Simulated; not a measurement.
# Al4Lu2Ge4, LDA: a self-consistent calculation at fixed positions

Program: an electronic-structure code (development build), plane waves with its own PAW datasets. The cell is a slab in vacuum. It was generated, and needn't be a real material.

## Input

Lengths are in Å, energies in eV and positions fractional. Keys for the starting density, mixing and convergence are left out.

```yaml
crystal:
  lattice:
    - [4.111387, 0.0, 0.0]
    - [-2.224765, -7.48754, 0.0]
    - [0.0, 0.0, 23.20284898]
  atoms:
    - { symbol: Al, position: [0.329217, 0.648675, 0.36787021] }
    - { symbol: Al, position: [0.900832, 0.853162, 0.50346864] }
    - { symbol: Al, position: [0.274218, 0.563525, 0.49525257] }
    - { symbol: Al, position: [0.853025, 0.781765, 0.63366568] }
    - { symbol: Lu, position: [0.975132, 0.999848, 0.36633432] }
    - { symbol: Lu, position: [0.590815, 0.210494, 0.50329704] }
    - { symbol: Ge, position: [0.154543, 0.334292, 0.42121279] }
    - { symbol: Ge, position: [0.775452, 0.551239, 0.55351933] }
    - { symbol: Ge, position: [0.416938, 0.861634, 0.44501088] }
    - { symbol: Ge, position: [0.016259, 0.076295, 0.58015029] }
kpoints:
  mp_grid: { grid: [5, 3, 1], shift: [0.0, 0.0, 0.0] }
magnetization:
  spin_polarized: false
scf:
  occupations: { method: fermi_dirac }
  lower_state_search: "off"
hamiltonian:
  pseudopotentials: { kind: paw }
  xc: lda
efield:
  axis: 3
  dipole_correction: true
basis:
  ecutwfc: 420
```

## Result

- Free energy: -47897.1006 eV per cell, -4789.7101 eV per atom (its zero depends on the PAW datasets)
- Energy extrapolated to zero smearing: -47896.9824 eV per cell
- Valence electrons: 118
- k-points at the start of the run: 8
- Spin: not polarised

Electrons near each atom are the smooth valence density's integral over a sphere (radii in Å: Al 1.40, Lu 1.40, Ge 1.40). The spheres may overlap, only waves up to 11 Å⁻¹ are summed, and the values aren't ionic charges.

| Atom | Electrons |
|---|---|
| Al 1 | 1.91 |
| Al 2 | 2.30 |
| Al 3 | 2.30 |
| Al 4 | 1.81 |
| Lu 5 | 22.75 |
| Lu 6 | 22.87 |
| Ge 7 | 13.01 |
| Ge 8 | 13.16 |
| Ge 9 | 13.36 |
| Ge 10 | 12.92 |

Long-wave Fourier components of the smooth valence density, as its integral over the cell times exp(-iG·r), in electrons:

| h k l | d, Å | Re | Im |
|---|---|---|---|
| 0 0 1 | 23.203 | -102 | -17.9 |
| 0 0 2 | 11.601 | 62.3 | 23.1 |
| 0 0 3 | 7.734 | -20.9 | -12.4 |
| 0 1 0 | 7.487 | 28.0 | -18.8 |
| 0 1 1 | 7.126 | -20.3 | 5.28 |
| 0 1 -1 | 7.126 | -20.1 | 32.5 |
| 0 1 2 | 6.291 | 1.92 | -0.25 |
| 0 1 -2 | 6.291 | 2.16 | -36.3 |
| 0 0 4 | 5.801 | -4.69 | -6.10 |
| 0 1 3 | 5.380 | 15.1 | 4.83 |
| 0 1 -3 | 5.380 | 13.3 | 26.7 |
| 0 0 5 | 4.641 | 10.3 | 19.9 |
| 0 1 4 | 4.586 | -20.5 | -13.1 |
| 0 1 -4 | 4.586 | -16.0 | -10.5 |

This state isn't known to be the ground state.
